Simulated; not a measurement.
# Nb2Cs2Hg6, PBE: a self-consistent calculation at fixed positions

Program: an electronic-structure code (development build), plane waves with its own PAW datasets. The cell is a known structure type with other elements put in, at an estimated volume. It was generated, and needn't be a real material.

## Input

Lengths are in Å, energies in eV and positions fractional. Keys for the starting density, mixing and convergence are left out.

```yaml
crystal:
  lattice:
    - [3.727145, 6.455602, 0.0]
    - [-3.727145, 6.455602, 0.0]
    - [0.0, 0.0, 6.223397]
  atoms:
    - { symbol: Nb, position: [0.0, 0.0, 0.0] }
    - { symbol: Nb, position: [0.0, 0.0, 0.5] }
    - { symbol: Cs, position: [0.3333, 0.3334, 0.75] }
    - { symbol: Cs, position: [0.6666, 0.6667, 0.25] }
    - { symbol: Hg, position: [0.16, 0.16, 0.25] }
    - { symbol: Hg, position: [0.84, 0.32, 0.75] }
    - { symbol: Hg, position: [0.68, 0.16, 0.25] }
    - { symbol: Hg, position: [0.84, 0.84, 0.75] }
    - { symbol: Hg, position: [0.16, 0.68, 0.25] }
    - { symbol: Hg, position: [0.32, 0.84, 0.75] }
kpoints:
  mp_grid: { grid: [3, 3, 3], shift: [0.0, 0.0, 0.5] }
magnetization:
  spin_polarized: false
scf:
  occupations: { method: fermi_dirac, width: 0.0207 }
  lower_state_search: "off"
hamiltonian:
  pseudopotentials: { kind: paw }
  xc: pbe
basis:
  ecutwfc: 420
```

## Result

- Free energy: -103321.1126 eV per cell, -10332.1113 eV per atom (its zero depends on the PAW datasets)
- Energy extrapolated to zero smearing: -103321.1034 eV per cell
- Valence electrons: 164
- k-points at the start of the run: 8
- Spin: not polarised

Electrons near each atom are the smooth valence density's integral over a sphere (radii in Å: Nb 1.40, Cs 1.40, Hg 1.40). The spheres may overlap, only waves up to 11 Å⁻¹ are summed, and the values aren't ionic charges.

| Atom | Electrons |
|---|---|
| Nb 1 | 11.68 |
| Nb 2 | 11.68 |
| Cs 3 | 6.71 |
| Cs 4 | 6.71 |
| Hg 5 | 18.73 |
| Hg 6 | 18.73 |
| Hg 7 | 18.73 |
| Hg 8 | 18.73 |
| Hg 9 | 18.73 |
| Hg 10 | 18.73 |

Long-wave Fourier components of the smooth valence density, as its integral over the cell times exp(-iG·r), in electrons:

| h k l | d, Å | Re | Im |
|---|---|---|---|
| 0 1 0 | 6.456 | 38.5 | 0.00 |
| 1 0 0 | 6.456 | 38.5 | 0.00 |
| 1 1 0 | 6.456 | 38.5 | 0.00 |
| 0 1 1 | 4.480 | -15.9 | 0.00 |
| 0 1 -1 | 4.480 | 15.9 | 0.00 |
| 1 0 1 | 4.480 | -15.9 | 0.00 |
| 1 0 -1 | 4.480 | 15.9 | 0.00 |
| 1 1 1 | 4.480 | 15.9 | 0.00 |
| 1 1 -1 | 4.480 | -15.9 | 0.00 |
| 1 -1 0 | 3.727 | -3.40 | 0.01 |
| 1 2 0 | 3.727 | -3.40 | 0.00 |
| 2 1 0 | 3.727 | -3.40 | 0.00 |
| 0 2 0 | 3.228 | -28.2 | 0.00 |
| 2 0 0 | 3.228 | -28.2 | 0.00 |

This state isn't known to be the ground state.
